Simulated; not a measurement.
# Bi4Sn2CdS9, a composed functional: a self-consistent calculation at fixed positions

Program: an electronic-structure code (development build), plane waves with its own PAW datasets. The cell is a known structure type with other elements put in, at an estimated volume. It was generated, and needn't be a real material.

## Input

Lengths are in Å, energies in eV and positions fractional. Keys for the starting density, mixing and convergence are left out.

```yaml
crystal:
  lattice:
    - [0.0, 3.966371, 0.0]
    - [6.504809, -1.983186, 0.0]
    - [2.568183, 0.0, -14.760666]
  atoms:
    - { symbol: Bi, position: [0.74841, 0.49682, 0.87418] }
    - { symbol: Bi, position: [0.25159, 0.50318, 0.12582] }
    - { symbol: Bi, position: [0.34673, 0.69346, 0.56472] }
    - { symbol: Bi, position: [0.65327, 0.30654, 0.43528] }
    - { symbol: Sn, position: [0.04613, 0.09226, 0.68288] }
    - { symbol: Sn, position: [0.95387, 0.90774, 0.31712] }
    - { symbol: Cd, position: [0.0, 0.0, 0.0] }
    - { symbol: S, position: [0.6358, 0.2716, 0.0361] }
    - { symbol: S, position: [0.3642, 0.7284, 0.9639] }
    - { symbol: S, position: [0.1138, 0.2276, 0.844] }
    - { symbol: S, position: [0.8862, 0.7724, 0.156] }
    - { symbol: S, position: [0.0, 0.0, 0.5] }
    - { symbol: S, position: [0.7064, 0.4128, 0.6146] }
    - { symbol: S, position: [0.2936, 0.5872, 0.3854] }
    - { symbol: S, position: [0.4085, 0.817, 0.7266] }
    - { symbol: S, position: [0.5915, 0.183, 0.2734] }
kpoints:
  mp_grid: { grid: [5, 3, 2], shift: [0.5, 0.5, 0.0] }
magnetization:
  spin_polarized: false
scf:
  occupations: { method: methfessel_paxton, width: 0.185 }
  lower_state_search: "off"
hamiltonian:
  pseudopotentials: { kind: paw }
  xc:
    exchange: { pbe: { weight: 1.0, kappa: 1.065, mu: 0.2199 } }
    correlation: lyp
basis:
  ecutwfc: 420
```

## Result

- Free energy: -78011.2619 eV per cell, -4875.7039 eV per atom (its zero depends on the PAW datasets)
- Energy extrapolated to zero smearing: -78011.2620 eV per cell
- Valence electrons: 162
- k-points at the start of the run: 16
- Spin: not polarised

Electrons near each atom are the smooth valence density's integral over a sphere (radii in Å: Bi 1.40, Sn 1.40, Cd 1.40, S 1.32). The spheres may overlap, only waves up to 11 Å⁻¹ are summed, and the values aren't ionic charges.

| Atom | Electrons |
|---|---|
| Bi 1 | 12.66 |
| Bi 2 | 12.66 |
| Bi 3 | 12.73 |
| Bi 4 | 12.73 |
| Sn 5 | 12.14 |
| Sn 6 | 12.14 |
| Cd 7 | 18.70 |
| S 8 | 5.34 |
| S 9 | 5.34 |
| S 10 | 5.36 |
| S 11 | 5.36 |
| S 12 | 5.38 |
| S 13 | 5.35 |
| S 14 | 5.35 |
| S 15 | 5.33 |
| S 16 | 5.33 |

Long-wave Fourier components of the smooth valence density, as its integral over the cell times exp(-iG·r), in electrons:

| h k l | d, Å | Re | Im |
|---|---|---|---|
| 0 0 1 | 14.761 | 3.78 | 0.00 |
| 0 0 2 | 7.380 | 21.6 | 0.00 |
| 0 1 0 | 6.409 | 4.84 | 0.00 |
| 0 1 1 | 6.285 | 3.86 | 0.00 |
| 0 1 -1 | 5.542 | -2.67 | 0.00 |
| 0 1 2 | 5.311 | 6.94 | 0.00 |
| 0 0 3 | 4.920 | 16.4 | 0.00 |
| 0 1 -2 | 4.474 | -10.1 | 0.00 |
| 0 1 3 | 4.272 | 26.9 | 0.00 |
| 1 -1 0 | 3.789 | 18.7 | 0.00 |
| 1 0 0 | 3.789 | 18.7 | 0.00 |
| 1 0 1 | 3.716 | 16.8 | 0.00 |
| 1 -1 -1 | 3.716 | 16.8 | 0.00 |
| 0 0 4 | 3.690 | -5.05 | 0.00 |

This state isn't known to be the ground state.
